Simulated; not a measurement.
# Hg2I4, r2SCAN: a self-consistent calculation at fixed positions

Program: an electronic-structure code (development build), plane waves with its own PAW datasets. The cell matches entry 9015723 of the Crystallography Open Database, at 1.046 times its volume per atom.

## Input

Lengths are in Å, energies in eV and positions fractional. Keys for the starting density, mixing and convergence are left out.

```yaml
crystal:
  lattice:
    - [4.42564688, 0.0, 0.0]
    - [0.0, 4.42564688, 0.0]
    - [0.0, 0.0, 12.52275356]
  atoms:
    - { symbol: Hg, position: [0.25, 0.75, 0.25] }
    - { symbol: Hg, position: [0.75, 0.25, 0.75] }
    - { symbol: I, position: [0.25, 0.25, 0.3909] }
    - { symbol: I, position: [0.25, 0.25, 0.8909] }
    - { symbol: I, position: [0.75, 0.75, 0.6091] }
    - { symbol: I, position: [0.75, 0.75, 0.1091] }
kpoints:
  mp_grid: { grid: [4, 4, 2], shift: [0.0, 0.0, 0.5] }
magnetization:
  spin_polarized: false
scf:
  occupations: { method: fermi_dirac }
  lower_state_search: "off"
hamiltonian:
  pseudopotentials: { kind: paw }
  xc: r2scan
basis:
  ecutwfc: 500
```

## Result

- Free energy: -57769.8691 eV per cell, -9628.3115 eV per atom (its zero depends on the PAW datasets)
- Energy extrapolated to zero smearing: -57769.8691 eV per cell
- Valence electrons: 108
- k-points at the start of the run: 6
- Spin: not polarised

Electrons near each atom are the smooth valence density's integral over a sphere (radii in Å: Hg 1.40, I 1.40). The spheres may overlap, only waves up to 11 Å⁻¹ are summed, and the values aren't ionic charges.

| Atom | Electrons |
|---|---|
| Hg 1 | 18.52 |
| Hg 2 | 18.52 |
| I 3 | 15.07 |
| I 4 | 15.07 |
| I 5 | 15.07 |
| I 6 | 15.07 |

Long-wave Fourier components of the smooth valence density, as its integral over the cell times exp(-iG·r), in electrons:

| h k l | d, Å | Re | Im |
|---|---|---|---|
| 0 0 2 | 6.261 | -23.5 | 0.00 |
| 0 1 1 | 4.173 | 30.6 | 0.00 |
| 0 1 -1 | 4.173 | -30.6 | 0.00 |
| 1 0 1 | 4.173 | -30.6 | 0.00 |
| 1 0 -1 | 4.173 | 30.6 | 0.00 |
| 0 1 2 | 3.614 | 45.6 | 0.00 |
| 0 1 -2 | 3.614 | -45.6 | 0.00 |
| 1 0 2 | 3.614 | 45.6 | 0.00 |
| 1 0 -2 | 3.614 | -45.6 | 0.00 |
| 0 0 4 | 3.131 | -12.9 | 0.00 |
| 1 1 0 | 3.129 | -15.9 | 0.00 |
| 1 -1 0 | 3.129 | 15.9 | 0.00 |
| 0 1 3 | 3.037 | -25.4 | 0.00 |
| 0 1 -3 | 3.037 | 25.4 | 0.00 |

This state isn't known to be the ground state.
